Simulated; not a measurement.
# Si2Lu4Pt2Te3, PBE: a self-consistent calculation at fixed positions

Program: an electronic-structure code (development build), plane waves with its own PAW datasets. The cell is a stack of two films. It was generated, and needn't be a real material.

## Input

Lengths are in Å, energies in eV and positions fractional. Keys for the starting density, mixing and convergence are left out.

```yaml
crystal:
  lattice:
    - [4.299775, 0.007355, 0.049184]
    - [-0.007355, -4.063439, -0.040089]
    - [0.170338, 0.138841, 14.652385]
  atoms:
    - { symbol: Si, position: [0.4222, 0.310484, 0.214497] }
    - { symbol: Si, position: [0.381209, 0.30814, 0.033614] }
    - { symbol: Lu, position: [0.898924, 0.781601, 0.133638] }
    - { symbol: Pt, position: [0.380069, 0.790484, 0.314099] }
    - { symbol: Pt, position: [0.860697, 0.20814, 0.291491] }
    - { symbol: Te, position: [0.171751, 0.239944, 0.445094] }
    - { symbol: Te, position: [0.646609, 0.635777, 0.661789] }
    - { symbol: Te, position: [0.172268, 0.176592, 0.883062] }
    - { symbol: Lu, position: [0.659072, 0.691001, 0.457436] }
    - { symbol: Lu, position: [0.169052, 0.244812, 0.675452] }
    - { symbol: Lu, position: [0.703955, 0.702222, 0.877846] }
kpoints:
  mp_grid: { grid: [4, 5, 2], shift: [0.5, 0.0, 0.5] }
magnetization:
  spin_polarized: false
scf:
  occupations: { method: fermi_dirac }
  lower_state_search: "off"
hamiltonian:
  pseudopotentials: { kind: paw }
  xc: pbe
basis:
  ecutwfc: 420
```

## Result

- Free energy: -106192.7789 eV per cell, -9653.8890 eV per atom (its zero depends on the PAW datasets)
- Energy extrapolated to zero smearing: -106192.6897 eV per cell
- Valence electrons: 192
- k-points at the start of the run: 20
- Spin: not polarised

Electrons near each atom are the smooth valence density's integral over a sphere (radii in Å: Si 1.40, Lu 1.40, Pt 1.40, Te 1.40). The spheres may overlap, only waves up to 11 Å⁻¹ are summed, and the values aren't ionic charges.

| Atom | Electrons |
|---|---|
| Si 1 | 3.73 |
| Si 2 | 3.23 |
| Lu 3 | 22.71 |
| Pt 4 | 17.23 |
| Pt 5 | 17.21 |
| Te 6 | 14.36 |
| Te 7 | 14.40 |
| Te 8 | 14.40 |
| Lu 9 | 23.14 |
| Lu 10 | 23.00 |
| Lu 11 | 22.89 |

Long-wave Fourier components of the smooth valence density, as its integral over the cell times exp(-iG·r), in electrons:

| h k l | d, Å | Re | Im |
|---|---|---|---|
| 0 0 1 | 14.647 | -18.8 | -5.16 |
| 0 0 2 | 7.324 | -14.9 | 21.2 |
| 0 0 3 | 4.883 | -1.81 | 1.29 |
| 1 0 0 | 4.299 | 8.64 | 17.9 |
| 1 0 1 | 4.151 | 26.5 | 4.03 |
| 1 0 -1 | 4.099 | 3.64 | 15.5 |
| 0 1 0 | 4.063 | -4.94 | 20.1 |
| 0 1 -1 | 3.935 | -7.60 | 25.4 |
| 0 1 1 | 3.896 | 25.6 | -1.13 |
| 1 0 2 | 3.745 | -13.6 | -12.7 |
| 1 0 -2 | 3.671 | -4.78 | 28.3 |
| 0 0 4 | 3.662 | -41.0 | 38.3 |
| 0 1 -2 | 3.582 | -3.59 | 11.2 |
| 0 1 2 | 3.524 | -11.8 | 16.7 |

This state isn't known to be the ground state.
